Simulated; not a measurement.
# O6Bi2TeMg, PBE: a self-consistent calculation at fixed positions

Program: an electronic-structure code (development build), plane waves with its own PAW datasets. The cell is a known structure type with other elements put in, at an estimated volume. It was generated, and needn't be a real material.

## Input

Lengths are in Å, energies in eV and positions fractional. Keys for the starting density, mixing and convergence are left out.

```yaml
crystal:
  lattice:
    - [0.0, 4.083703, 4.083703]
    - [4.083703, 0.0, 4.083703]
    - [4.083703, 4.083703, 0.0]
  atoms:
    - { symbol: O, position: [0.7392, 0.2608, 0.2608] }
    - { symbol: O, position: [0.2608, 0.7392, 0.2608] }
    - { symbol: O, position: [0.2608, 0.7392, 0.7392] }
    - { symbol: O, position: [0.7392, 0.2608, 0.7392] }
    - { symbol: O, position: [0.2608, 0.2608, 0.7392] }
    - { symbol: O, position: [0.7392, 0.7392, 0.2608] }
    - { symbol: Bi, position: [0.25, 0.25, 0.25] }
    - { symbol: Bi, position: [0.75, 0.75, 0.75] }
    - { symbol: Te, position: [0.5, 0.5, 0.5] }
    - { symbol: Mg, position: [0.0, 0.0, 0.0] }
kpoints:
  mp_grid: { grid: [4, 4, 4], shift: [0.0, 0.0, 0.0] }
magnetization:
  spin_polarized: false
scf:
  occupations: { method: gaussian, width: 0.1029 }
  lower_state_search: "off"
hamiltonian:
  pseudopotentials: { kind: paw }
  xc: pbe
basis:
  ecutwfc: 420
```

## Result

- Free energy: -37097.1269 eV per cell, -3709.7127 eV per atom (its zero depends on the PAW datasets)
- Energy extrapolated to zero smearing: -37097.1122 eV per cell
- Valence electrons: 92
- k-points at the start of the run: 8
- Spin: not polarised

Electrons near each atom are the smooth valence density's integral over a sphere (radii in Å: O 0.95, Bi 1.40, Te 1.40, Mg 1.40). The spheres may overlap, only waves up to 11 Å⁻¹ are summed, and the values aren't ionic charges.

| Atom | Electrons |
|---|---|
| O 1 | 5.67 |
| O 2 | 5.67 |
| O 3 | 5.67 |
| O 4 | 5.67 |
| O 5 | 5.67 |
| O 6 | 5.67 |
| Bi 7 | 12.46 |
| Bi 8 | 12.46 |
| Te 9 | 15.15 |
| Mg 10 | 9.37 |

Long-wave Fourier components of the smooth valence density, as its integral over the cell times exp(-iG·r), in electrons:

| h k l | d, Å | Re | Im |
|---|---|---|---|
| 0 0 1 | 4.715 | -6.05 | 0.00 |
| 0 1 0 | 4.715 | -6.05 | 0.00 |
| 1 0 0 | 4.715 | -6.05 | 0.00 |
| 1 1 1 | 4.715 | -6.05 | 0.00 |
| 0 1 1 | 4.084 | 9.45 | 0.00 |
| 1 0 1 | 4.084 | 9.45 | 0.00 |
| 1 1 0 | 4.084 | 9.45 | 0.00 |
| 0 1 -1 | 2.888 | 22.2 | 0.00 |
| 1 0 -1 | 2.888 | 22.2 | 0.00 |
| 1 1 2 | 2.888 | 22.2 | 0.00 |
| 1 -1 0 | 2.888 | 22.2 | 0.00 |
| 1 2 1 | 2.888 | 22.2 | 0.00 |
| 2 1 1 | 2.888 | 22.2 | 0.00 |
| 0 1 2 | 2.463 | -0.68 | 0.00 |

This state isn't known to be the ground state.
